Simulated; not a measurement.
# Na2O4Au2, a composed functional: a self-consistent calculation at fixed positions

Program: an electronic-structure code (development build), plane waves with its own PAW datasets. The cell is a crystal's, with a point defect. It was generated, and needn't be a real material.

## Input

Lengths are in Å, energies in eV and positions fractional. Keys for the starting density, mixing and convergence are left out.

```yaml
crystal:
  lattice:
    - [3.931119, 0.004639, 0.000317]
    - [1.958788, -5.768417, -0.044408]
    - [-0.000462, -0.044555, -5.793678]
  atoms:
    - { symbol: Na, position: [0.243423, 0.381154, 0.711224] }
    - { symbol: Na, position: [0.712797, 0.627961, 0.257442] }
    - { symbol: O, position: [0.993418, 0.034453, 0.724112] }
    - { symbol: Au, position: [0.027296, 0.937948, 0.309058] }
    - { symbol: O, position: [0.148087, 0.727012, 0.036266] }
    - { symbol: O, position: [0.892385, 0.259832, 0.529969] }
    - { symbol: Au, position: [0.88926, 0.277375, 0.014708] }
    - { symbol: O, position: [0.115059, 0.747484, 0.513668] }
kpoints:
  mp_grid: { grid: [5, 3, 3], shift: [0.5, 0.5, 0.0] }
magnetization:
  spin_polarized: false
scf:
  occupations: { method: fermi_dirac }
  lower_state_search: "off"
hamiltonian:
  pseudopotentials: { kind: paw }
  xc: { exchange: { b88: 0.12, pbe: 0.88 }, correlation: lyp }
basis:
  ecutwfc: 420
```

## Result

- Free energy: -31515.5060 eV per cell, -3939.4382 eV per atom (its zero depends on the PAW datasets)
- Energy extrapolated to zero smearing: -31515.4696 eV per cell
- Valence electrons: 80
- k-points at the start of the run: 23
- Spin: not polarised

Electrons near each atom are the smooth valence density's integral over a sphere (radii in Å: Na 1.40, O 0.95, Au 1.40). The spheres may overlap, only waves up to 11 Å⁻¹ are summed, and the values aren't ionic charges.

| Atom | Electrons |
|---|---|
| Na 1 | 8.59 |
| Na 2 | 8.57 |
| O 3 | 5.34 |
| Au 4 | 18.90 |
| O 5 | 5.47 |
| O 6 | 5.48 |
| Au 7 | 17.83 |
| O 8 | 5.96 |

Long-wave Fourier components of the smooth valence density, as the integral over the cell of the density times exp(-iG·r), in electrons:

| h k l | d, Å | Re | Im |
|---|---|---|---|
| 0 0 1 | 5.793 | 1.81 | -11.2 |
| 0 1 0 | 5.770 | 4.96 | -5.24 |
| 0 1 1 | 4.120 | 9.84 | -17.3 |
| 0 1 -1 | 4.057 | -23.2 | -2.83 |
| 1 0 0 | 3.724 | 37.6 | 2.25 |
| 1 1 0 | 3.719 | 25.2 | -7.45 |
| 1 0 -1 | 3.140 | -10.5 | 11.8 |
| 1 1 1 | 3.136 | -6.85 | -17.1 |
| 1 0 1 | 3.125 | 10.8 | 1.08 |
| 1 1 -1 | 3.122 | 7.13 | -0.66 |
| 0 0 2 | 2.897 | -1.24 | -2.65 |
| 0 2 0 | 2.885 | -11.4 | 9.11 |
| 1 -1 0 | 2.753 | 5.05 | 2.03 |
| 1 2 0 | 2.746 | 4.86 | 4.78 |

This state isn't known to be the ground state.
